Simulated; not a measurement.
# Nd4F4S4, PBE: a self-consistent calculation at fixed positions

Program: an electronic-structure code (development build), plane waves with its own PAW datasets. The cell is disordered. It was generated, and needn't be a real material.

## Input

Lengths are in Å, energies in eV and positions fractional. Keys for the starting density, mixing and convergence are left out.

```yaml
crystal:
  lattice:
    - [5.60013, -0.02364, -0.909996]
    - [0.487929, 5.819457, -0.021868]
    - [1.501565, 0.847351, 6.329583]
  atoms:
    - { symbol: Nd, position: [0.492308, 0.997634, 0.608356] }
    - { symbol: Nd, position: [0.02555, 0.631167, 0.683753] }
    - { symbol: Nd, position: [0.794775, 0.9663, 0.043914] }
    - { symbol: Nd, position: [0.513196, 0.50363, 0.960845] }
    - { symbol: F, position: [0.13857, 0.893836, 0.276808] }
    - { symbol: F, position: [0.456463, 0.560504, 0.560796] }
    - { symbol: F, position: [0.893779, 0.962356, 0.414393] }
    - { symbol: F, position: [0.395175, 0.012107, 0.235633] }
    - { symbol: S, position: [0.768742, 0.455124, 0.323113] }
    - { symbol: S, position: [0.157185, 0.560442, 0.276147] }
    - { symbol: S, position: [0.057364, 0.222305, 0.477667] }
    - { symbol: S, position: [0.143604, 0.23677, 0.137326] }
kpoints:
  mp_grid: { grid: [3, 3, 3], shift: [0.5, 0.0, 0.0] }
magnetization:
  spin_polarized: false
scf:
  occupations: { method: fermi_dirac }
  lower_state_search: "off"
hamiltonian:
  pseudopotentials: { kind: paw }
  xc: pbe
basis:
  ecutwfc: 420
```

## Result

- Free energy: -36152.8104 eV per cell, -3012.7342 eV per atom (its zero depends on the PAW datasets)
- Energy extrapolated to zero smearing: -36151.7286 eV per cell
- Valence electrons: 108
- k-points at the start of the run: 14
- Spin: not polarised

Electrons near each atom are the smooth valence density's integral over a sphere (radii in Å: Nd 1.40, F 0.96, S 1.32). The spheres may overlap, only waves up to 11 Å⁻¹ are summed, and the values aren't ionic charges.

| Atom | Electrons |
|---|---|
| Nd 1 | 11.55 |
| Nd 2 | 11.61 |
| Nd 3 | 11.59 |
| Nd 4 | 11.68 |
| F 5 | 6.91 |
| F 6 | 6.66 |
| F 7 | 6.83 |
| F 8 | 6.79 |
| S 9 | 5.43 |
| S 10 | 5.65 |
| S 11 | 5.72 |
| S 12 | 5.68 |

Long-wave Fourier components of the smooth valence density, as the integral over the cell of the density times exp(-iG·r), in electrons:

| h k l | d, Å | Re | Im |
|---|---|---|---|
| 0 0 1 | 6.480 | -8.31 | -10.4 |
| 0 1 0 | 5.765 | 7.28 | 9.32 |
| 1 0 0 | 5.646 | 0.37 | -2.16 |
| 0 1 1 | 4.640 | -9.56 | -17.3 |
| 1 0 1 | 4.389 | -9.71 | -1.84 |
| 1 1 0 | 4.182 | 2.65 | 8.03 |
| 1 0 -1 | 4.136 | -1.06 | 15.7 |
| 0 1 -1 | 4.037 | 2.39 | 10.5 |
| 1 -1 0 | 3.900 | 3.83 | 1.56 |
| 1 1 1 | 3.773 | -1.58 | -1.87 |
| 1 -1 -1 | 3.422 | 13.6 | 7.71 |
| 1 1 -1 | 3.301 | 10.8 | 8.61 |
| 1 -1 1 | 3.266 | 7.59 | -1.89 |
| 0 0 2 | 3.240 | 2.96 | -9.59 |

This state isn't known to be the ground state. Spin polarisation was switched off, and a magnetic state may lie much lower.
